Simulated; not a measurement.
# Ga4Li4S8, r2SCAN: a self-consistent calculation at fixed positions

Program: an electronic-structure code (development build), plane waves with its own PAW datasets. The cell is strained, with displaced atoms. It was generated, and needn't be a real material.

## Input

Lengths are in Å, energies in eV and positions fractional. Keys for the starting density, mixing and convergence are left out.

```yaml
crystal:
  lattice:
    - [6.641552, -0.005269, 0.002712]
    - [-0.006361, 8.038435, 0.002193]
    - [0.002589, 0.001734, 6.350185]
  atoms:
    - { symbol: Ga, position: [0.067478, 0.866745, 0.654259] }
    - { symbol: Ga, position: [0.954548, 0.12706, 0.103878] }
    - { symbol: Ga, position: [0.437782, 0.333896, 0.119826] }
    - { symbol: Ga, position: [0.546619, 0.650527, 0.615327] }
    - { symbol: Li, position: [0.428685, 0.910464, 0.136041] }
    - { symbol: Li, position: [0.582696, 0.12627, 0.626319] }
    - { symbol: Li, position: [0.059273, 0.386618, 0.619269] }
    - { symbol: Li, position: [0.913409, 0.6292, 0.136945] }
    - { symbol: S, position: [0.072059, 0.893018, 0.975757] }
    - { symbol: S, position: [0.953707, 0.113434, 0.477035] }
    - { symbol: S, position: [0.406831, 0.380925, 0.46523] }
    - { symbol: S, position: [0.560051, 0.603805, 0.991369] }
    - { symbol: S, position: [0.877228, 0.640001, 0.484294] }
    - { symbol: S, position: [0.093632, 0.366045, 0.032347] }
    - { symbol: S, position: [0.600115, 0.133068, 0.00211] }
    - { symbol: S, position: [0.430468, 0.891269, 0.498953] }
kpoints:
  mp_grid: { grid: [3, 3, 3], shift: [0.0, 0.0, 0.0] }
magnetization:
  spin_polarized: false
scf:
  occupations: { method: methfessel_paxton, width: 0.1815 }
  lower_state_search: "off"
hamiltonian:
  pseudopotentials: { kind: paw }
  xc: r2scan
basis:
  ecutwfc: 500
```

## Result

- Free energy: -23244.7265 eV per cell, -1452.7954 eV per atom (its zero depends on the PAW datasets)
- Energy extrapolated to zero smearing: -23244.7265 eV per cell
- Valence electrons: 112
- k-points at the start of the run: 14
- Spin: not polarised

Electrons near each atom are the smooth valence density's integral over a sphere (radii in Å: Ga 1.40, Li 1.40, S 1.32). The spheres may overlap, only waves up to 11 Å⁻¹ are summed, and the values aren't ionic charges.

| Atom | Electrons |
|---|---|
| Ga 1 | 12.19 |
| Ga 2 | 12.31 |
| Ga 3 | 12.39 |
| Ga 4 | 12.06 |
| Li 5 | 2.85 |
| Li 6 | 2.83 |
| Li 7 | 2.66 |
| Li 8 | 2.83 |
| S 9 | 5.61 |
| S 10 | 5.35 |
| S 11 | 5.37 |
| S 12 | 5.30 |
| S 13 | 5.36 |
| S 14 | 5.43 |
| S 15 | 5.55 |
| S 16 | 5.40 |

Long-wave Fourier components of the smooth valence density, as the integral over the cell of the density times exp(-iG·r), in electrons:

| h k l | d, Å | Re | Im |
|---|---|---|---|
| 0 1 0 | 8.038 | 4.39 | -1.68 |
| 1 0 0 | 6.641 | -0.54 | -2.14 |
| 0 0 1 | 6.350 | 2.00 | -0.46 |
| 1 -1 0 | 5.124 | 24.2 | -0.90 |
| 1 1 0 | 5.116 | 19.1 | -1.00 |
| 0 1 1 | 4.984 | -19.2 | -19.7 |
| 0 1 -1 | 4.982 | 23.6 | -23.8 |
| 1 0 1 | 4.592 | 3.07 | 0.84 |
| 1 0 -1 | 4.588 | 2.65 | -2.05 |
| 0 2 0 | 4.019 | -6.59 | -1.01 |
| 1 -1 1 | 3.988 | 5.28 | 0.95 |
| 1 -1 -1 | 3.987 | -3.16 | 3.34 |
| 1 1 1 | 3.986 | 8.45 | 13.1 |
| 1 1 -1 | 3.982 | -2.79 | 2.54 |

This state isn't known to be the ground state.
